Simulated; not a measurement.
# Ba2Te8Al4, r2SCAN: a self-consistent calculation at fixed positions

Program: an electronic-structure code (development build), plane waves with its own PAW datasets. The cell is a slab in vacuum. It was generated, and needn't be a real material.

## Input

Lengths are in Å, energies in eV and positions fractional. Keys for the starting density, mixing and convergence are left out.

```yaml
crystal:
  lattice:
    - [6.866137, 0.0, 0.0]
    - [-0.004192, 8.710873, 0.0]
    - [0.0, 0.0, 17.222033]
  atoms:
    - { symbol: Ba, position: [0.983399, 0.255354, 0.036193] }
    - { symbol: Ba, position: [0.043578, 0.733889, 0.303891] }
    - { symbol: Te, position: [0.700648, 0.9536, 0.471946] }
    - { symbol: Te, position: [0.716727, 0.426179, 0.387018] }
    - { symbol: Te, position: [0.785151, 0.537526, 0.130242] }
    - { symbol: Te, position: [0.705402, 0.088092, 0.21854] }
    - { symbol: Te, position: [0.249083, 0.981084, 0.146326] }
    - { symbol: Te, position: [0.278014, 0.419644, 0.202884] }
    - { symbol: Te, position: [0.233437, 0.592032, 0.454923] }
    - { symbol: Te, position: [0.262793, 0.040571, 0.362016] }
    - { symbol: Al, position: [0.049268, 0.761695, 0.040582] }
    - { symbol: Al, position: [0.045503, 0.2248, 0.275491] }
    - { symbol: Al, position: [0.477161, 0.775684, 0.038766] }
    - { symbol: Al, position: [0.540556, 0.221446, 0.300015] }
kpoints:
  mp_grid: { grid: [3, 2, 1], shift: [0.5, 0.0, 0.0] }
magnetization:
  spin_polarized: false
scf:
  occupations: { method: fermi_dirac }
  lower_state_search: "off"
hamiltonian:
  pseudopotentials: { kind: paw }
  xc: r2scan
basis:
  ecutwfc: 500
```

## Result

- Free energy: -70049.4041 eV per cell, -5003.5289 eV per atom (its zero depends on the PAW datasets)
- Energy extrapolated to zero smearing: -70049.1953 eV per cell
- Valence electrons: 160
- k-points at the start of the run: 4
- Spin: not polarised

Electrons near each atom are the smooth valence density's integral over a sphere (radii in Å: Ba 1.40, Te 1.40, Al 1.40). The spheres may overlap, only waves up to 11 Å⁻¹ are summed, and the values aren't ionic charges.

| Atom | Electrons |
|---|---|
| Ba 1 | 7.30 |
| Ba 2 | 7.35 |
| Te 3 | 13.84 |
| Te 4 | 14.00 |
| Te 5 | 14.06 |
| Te 6 | 14.37 |
| Te 7 | 14.08 |
| Te 8 | 14.11 |
| Te 9 | 13.93 |
| Te 10 | 14.15 |
| Al 11 | 1.61 |
| Al 12 | 1.82 |
| Al 13 | 1.56 |
| Al 14 | 2.40 |

Long-wave Fourier components of the smooth valence density, as its integral over the cell times exp(-iG·r), in electrons:

| h k l | d, Å | Re | Im |
|---|---|---|---|
| 0 0 1 | 17.222 | -14.7 | -102 |
| 0 1 0 | 8.711 | 2.97 | -7.39 |
| 0 0 2 | 8.611 | -3.70 | 0.19 |
| 0 1 1 | 7.773 | -15.2 | -11.8 |
| 0 1 -1 | 7.773 | 8.97 | -7.05 |
| 1 0 0 | 6.866 | 4.62 | -3.92 |
| 1 0 1 | 6.378 | 4.94 | -2.74 |
| 1 0 -1 | 6.378 | 17.8 | 0.49 |
| 0 1 2 | 6.124 | -6.88 | 17.7 |
| 0 1 -2 | 6.124 | -2.69 | 14.7 |
| 0 0 3 | 5.741 | -26.9 | -30.1 |
| 1 -1 0 | 5.394 | -16.7 | -9.55 |
| 1 1 0 | 5.391 | -0.27 | -0.05 |
| 1 0 2 | 5.368 | 4.55 | 3.78 |

This state isn't known to be the ground state.
